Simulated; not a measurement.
# Sb2Ru2, LDA: a self-consistent calculation at fixed positions

Program: an electronic-structure code (development build), plane waves with its own PAW datasets. The cell is a known structure type with other elements put in, at an estimated volume. It was generated, and needn't be a real material.

## Input

Lengths are in Å, energies in eV and positions fractional. Keys for the starting density, mixing and convergence are left out.

```yaml
crystal:
  lattice:
    - [3.980539, 0.0, 0.0]
    - [-1.99027, 3.447249, 0.0]
    - [0.0, 0.0, 5.278808]
  atoms:
    - { symbol: Sb, position: [0.3333, 0.6667, 0.25] }
    - { symbol: Sb, position: [0.6666, 0.3333, 0.75] }
    - { symbol: Ru, position: [0.0, 0.0, 0.0] }
    - { symbol: Ru, position: [0.0, 0.0, 0.5] }
kpoints:
  mp_grid: { grid: [5, 5, 4], shift: [0.0, 0.0, 0.5] }
magnetization:
  spin_polarized: false
scf:
  occupations: { method: fermi_dirac, width: 0.0236 }
  lower_state_search: "off"
hamiltonian:
  pseudopotentials: { kind: paw }
  xc: lda
basis:
  ecutwfc: 420
```

## Result

- Free energy: -24188.2963 eV per cell, -6047.0741 eV per atom (its zero depends on the PAW datasets)
- Energy extrapolated to zero smearing: -24188.2912 eV per cell
- Valence electrons: 62
- k-points at the start of the run: 18
- Spin: not polarised

Electrons near each atom are the smooth valence density's integral over a sphere (radii in Å: Sb 1.40, Ru 1.40). The spheres may overlap, only waves up to 11 Å⁻¹ are summed, and the values aren't ionic charges.

| Atom | Electrons |
|---|---|
| Sb 1 | 13.40 |
| Sb 2 | 13.40 |
| Ru 3 | 15.50 |
| Ru 4 | 15.50 |

Long-wave Fourier components of the smooth valence density, as the integral over the cell of the density times exp(-iG·r), in electrons:

| h k l | d, Å | Re | Im |
|---|---|---|---|
| 0 1 0 | 3.447 | 11.9 | 0.00 |
| 1 0 0 | 3.447 | 11.9 | 0.00 |
| 1 -1 0 | 3.447 | 11.9 | 0.00 |
| 0 1 1 | 2.886 | 14.8 | 0.00 |
| 0 1 -1 | 2.886 | -14.8 | 0.00 |
| 1 0 1 | 2.886 | -14.8 | 0.00 |
| 1 0 -1 | 2.886 | 14.8 | 0.00 |
| 1 -1 1 | 2.886 | 14.8 | 0.00 |
| 1 -1 -1 | 2.886 | -14.8 | 0.00 |
| 0 0 2 | 2.639 | 1.18 | 0.00 |
| 0 1 2 | 2.096 | 18.6 | 0.00 |
| 0 1 -2 | 2.096 | 18.6 | 0.00 |
| 1 0 2 | 2.096 | 18.6 | 0.00 |
| 1 0 -2 | 2.096 | 18.6 | 0.00 |

This state isn't known to be the ground state.
